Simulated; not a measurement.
# Ca3, PBE: a self-consistent calculation at fixed positions

Program: an electronic-structure code (development build), plane waves with its own PAW datasets. The system is an isolated atom, molecule or cluster in a periodic box.

## Input

Lengths are in Å, energies in eV and positions fractional. Keys for the starting density, mixing and convergence are left out.

```yaml
crystal:
  lattice:
    - [15.847353, 0.0, 0.0]
    - [0.0, 15.847353, 0.0]
    - [0.0, 0.0, 15.847353]
  atoms:
    - { symbol: Ca, position: [0.5, 0.5, 0.5] }
    - { symbol: Ca, position: [0.343670586, 0.5, 0.5] }
    - { symbol: Ca, position: [0.656329414, 0.5, 0.5] }
kpoints:
  mp_grid: { grid: [1, 1, 1], shift: [0.0, 0.0, 0.0] }
magnetization:
  spin_polarized: false
scf:
  occupations: { method: fermi_dirac }
  lower_state_search: "off"
hamiltonian:
  pseudopotentials: { kind: paw }
  xc: pbe
basis:
  ecutwfc: 420
```

## Result

- Free energy: -5442.2907 eV per cell, -1814.0969 eV per atom (its zero depends on the PAW datasets)
- Energy extrapolated to zero smearing: -5442.1378 eV per cell
- Valence electrons: 30
- k-points at the start of the run: 1
- Spin: not polarised

Electrons near each atom are the smooth valence density's integral over a sphere (radii in Å: Ca 1.40). The spheres may overlap, only waves up to 11 Å⁻¹ are summed, and the values aren't ionic charges.

| Atom | Electrons |
|---|---|
| Ca 1 | 8.79 |
| Ca 2 | 8.51 |
| Ca 3 | 8.51 |

Long-wave Fourier components of the smooth valence density, as its integral over the cell times exp(-iG·r), in electrons:

| h k l | d, Å | Re | Im |
|---|---|---|---|
| 0 0 1 | 15.847 | -29.1 | 0.00 |
| 0 1 0 | 15.847 | -29.1 | 0.00 |
| 1 0 0 | 15.847 | -20.5 | 0.00 |
| 0 1 1 | 11.206 | 28.2 | 0.00 |
| 0 1 -1 | 11.206 | 28.2 | 0.00 |
| 1 0 1 | 11.206 | 19.9 | 0.00 |
| 1 0 -1 | 11.206 | 19.9 | 0.00 |
| 1 1 0 | 11.206 | 19.9 | 0.00 |
| 1 -1 0 | 11.206 | 19.9 | 0.00 |
| 1 1 1 | 9.149 | -19.3 | 0.00 |
| 1 1 -1 | 9.149 | -19.3 | 0.00 |
| 1 -1 1 | 9.149 | -19.3 | 0.00 |
| 1 -1 -1 | 9.149 | -19.3 | 0.00 |
| 0 0 2 | 7.924 | 26.6 | 0.00 |

This state isn't known to be the ground state.
